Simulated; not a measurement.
# Pr3Tl, r2SCAN +U: a self-consistent calculation at fixed positions

Program: an electronic-structure code (development build), plane waves with its own PAW datasets. The cell matches entry 1537799 of the Crystallography Open Database, at 1.043 times its volume per atom.

## Input

Lengths are in Å, energies in eV and positions fractional. Keys for the starting density, mixing and convergence are left out.

```yaml
crystal:
  lattice:
    - [4.99595122, 0.0, 0.0]
    - [0.0, 4.99595122, 0.0]
    - [0.0, 0.0, 4.99595122]
  atoms:
    - { symbol: Pr, position: [0.0, 0.5, 0.5] }
    - { symbol: Pr, position: [0.5, 0.0, 0.5] }
    - { symbol: Pr, position: [0.5, 0.5, 0.0] }
    - { symbol: Tl, position: [0.0, 0.0, 0.0] }
kpoints:
  mp_grid: { grid: [4, 4, 4], shift: [0.5, 0.5, 0.5] }
magnetization:
  spin_polarized: true
scf:
  occupations: { method: fermi_dirac }
hamiltonian:
  pseudopotentials: { kind: paw }
  xc: r2scan
  hubbard:
    projectors: all-electron-ortho-atomic
    sites: [{ species: Pr, l: f, u_eff: 6.92 }]
basis:
  ecutwfc: 500
```

## Result

- Free energy: -32304.6994 eV per cell, -8076.1748 eV per atom (its zero depends on the PAW datasets)
- Energy extrapolated to zero smearing: -32304.6528 eV per cell
- Valence electrons: 52
- k-points at the start of the run: 32 (the crystal's symmetry wasn't imposed)
- Spin: collinear
- Total spin moment of the cell: about 8.0 μB

Electrons near each atom are the smooth valence density's integral over a sphere (radii in Å: Pr 1.40, Tl 1.40). The spheres may overlap, only waves up to 11 Å⁻¹ are summed, and the values aren't ionic charges. The spin moments are the program's own, from other spheres that don't overlap.

| Atom | Electrons | Spin moment, μB |
|---|---|---|
| Pr 1 | 10.44 | 2.45 |
| Pr 2 | 10.44 | 2.45 |
| Pr 3 | 10.44 | 2.45 |
| Tl 4 | 11.41 | -0.11 |

Long-wave Fourier components of the smooth valence density, as its integral over the cell times exp(-iG·r), in electrons:

| h k l | d, Å | Re | Im |
|---|---|---|---|
| 0 0 1 | 4.996 | 1.02 | 0.00 |
| 0 1 0 | 4.996 | 1.02 | 0.00 |
| 1 0 0 | 4.996 | 1.02 | 0.00 |
| 0 1 1 | 3.533 | 1.42 | 0.00 |
| 0 1 -1 | 3.533 | 1.42 | 0.00 |
| 1 0 1 | 3.533 | 1.42 | 0.00 |
| 1 0 -1 | 3.533 | 1.42 | 0.00 |
| 1 1 0 | 3.533 | 1.42 | 0.00 |
| 1 -1 0 | 3.533 | 1.42 | 0.00 |
| 1 1 1 | 2.884 | 22.2 | 0.00 |
| 1 1 -1 | 2.884 | 22.2 | 0.00 |
| 1 -1 1 | 2.884 | 22.2 | 0.00 |
| 1 -1 -1 | 2.884 | 22.2 | 0.00 |
| 0 0 2 | 2.498 | 17.8 | 0.00 |

This state isn't known to be the ground state. An open f shell has many self-consistent states, and a run often ends in a higher one.
